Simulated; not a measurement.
# Be4K3F16Pb2, a composed functional: a self-consistent calculation at fixed positions

Program: an electronic-structure code (development build), plane waves with its own PAW datasets. The cell is a crystal's, with a point defect. It was generated, and needn't be a real material.

## Input

Lengths are in Å, energies in eV and positions fractional. Keys for the starting density, mixing and convergence are left out.

```yaml
crystal:
  lattice:
    - [8.2023, 4.96607, -0.0713]
    - [-2.668659, 4.852723, 0.083284]
    - [-2.798201, 1.663247, 6.979425]
  atoms:
    - { symbol: Be, position: [0.202049, 0.394116, 0.211801] }
    - { symbol: Be, position: [0.714511, 0.874026, 0.230591] }
    - { symbol: Be, position: [0.302538, 0.112316, 0.77837] }
    - { symbol: Be, position: [0.780642, 0.618719, 0.772956] }
    - { symbol: K, position: [0.096319, 0.685432, 0.622011] }
    - { symbol: K, position: [0.603914, 0.196731, 0.602769] }
    - { symbol: K, position: [0.904772, 0.306366, 0.385352] }
    - { symbol: F, position: [0.155086, 0.514566, 0.977258] }
    - { symbol: F, position: [0.671731, 0.990686, 0.9924] }
    - { symbol: F, position: [0.330259, 0.001136, 0.000284] }
    - { symbol: F, position: [0.833394, 0.482041, 0.022833] }
    - { symbol: Pb, position: [0.99324, 0.008416, 0.988137] }
    - { symbol: Pb, position: [0.508387, 0.503345, 0.000903] }
    - { symbol: F, position: [0.143417, 0.595135, 0.278835] }
    - { symbol: F, position: [0.639197, 0.07703, 0.313956] }
    - { symbol: F, position: [0.13338, 0.121235, 0.289309] }
    - { symbol: F, position: [0.637195, 0.60822, 0.297009] }
    - { symbol: F, position: [0.376095, 0.37253, 0.298039] }
    - { symbol: F, position: [0.865921, 0.85519, 0.29257] }
    - { symbol: F, position: [0.365997, 0.906168, 0.71146] }
    - { symbol: F, position: [0.864965, 0.40477, 0.712595] }
    - { symbol: F, position: [0.13386, 0.137794, 0.720005] }
    - { symbol: F, position: [0.626635, 0.625764, 0.713133] }
    - { symbol: F, position: [0.37596, 0.367944, 0.699065] }
    - { symbol: F, position: [0.868916, 0.871175, 0.708368] }
kpoints:
  mp_grid: { grid: [2, 4, 3], shift: [0.5, 0.5, 0.0] }
magnetization:
  spin_polarized: false
scf:
  occupations: { method: fermi_dirac }
  lower_state_search: "off"
hamiltonian:
  pseudopotentials: { kind: paw }
  xc: { exchange: { rpw86: 0.85, pbe: 0.15 }, correlation: pbe }
basis:
  ecutwfc: 420
```

## Result

- Free energy: -42046.2124 eV per cell, -1681.8485 eV per atom (its zero depends on the PAW datasets)
- Energy extrapolated to zero smearing: -42046.0581 eV per cell
- Valence electrons: 175
- k-points at the start of the run: 12
- Spin: not polarised

Electrons near each atom are the smooth valence density's integral over a sphere (radii in Å: Be 1.31, K 1.40, F 0.96, Pb 1.40). The spheres may overlap, only waves up to 11 Å⁻¹ are summed, and the values aren't ionic charges.

| Atom | Electrons |
|---|---|
| Be 1 | 4.85 |
| Be 2 | 5.27 |
| Be 3 | 5.58 |
| Be 4 | 4.89 |
| K 5 | 7.85 |
| K 6 | 7.85 |
| K 7 | 7.85 |
| F 8 | 6.71 |
| F 9 | 6.70 |
| F 10 | 6.69 |
| F 11 | 6.69 |
| Pb 12 | 11.61 |
| Pb 13 | 11.57 |
| F 14 | 6.72 |
| F 15 | 6.68 |
| F 16 | 6.70 |
| F 17 | 6.70 |
| F 18 | 6.65 |
| F 19 | 6.80 |
| F 20 | 6.71 |
| F 21 | 6.72 |
| F 22 | 6.74 |
| F 23 | 6.77 |
| F 24 | 6.70 |
| F 25 | 6.72 |

Long-wave Fourier components of the smooth valence density, as its integral over the cell times exp(-iG·r), in electrons:

| h k l | d, Å | Re | Im |
|---|---|---|---|
| 1 0 0 | 9.302 | 6.79 | 6.82 |
| 0 0 1 | 6.923 | 12.7 | 6.42 |
| 1 0 -1 | 6.326 | -5.87 | -0.50 |
| 0 1 1 | 5.192 | -1.76 | 8.91 |
| 0 1 0 | 5.083 | -3.58 | -6.48 |
| 1 0 1 | 5.009 | 2.51 | -6.40 |
| 1 1 0 | 4.730 | 3.64 | 5.11 |
| 2 0 0 | 4.651 | 3.14 | -6.78 |
| 1 -1 -1 | 4.623 | -1.52 | 6.82 |
| 1 1 1 | 4.449 | 16.8 | -6.55 |
| 2 0 -1 | 4.376 | 15.3 | 0.09 |
| 1 -1 0 | 4.232 | 17.2 | -3.78 |
| 2 1 0 | 3.681 | 2.93 | -2.32 |
| 0 1 2 | 3.598 | 7.23 | -0.86 |

This state isn't known to be the ground state.
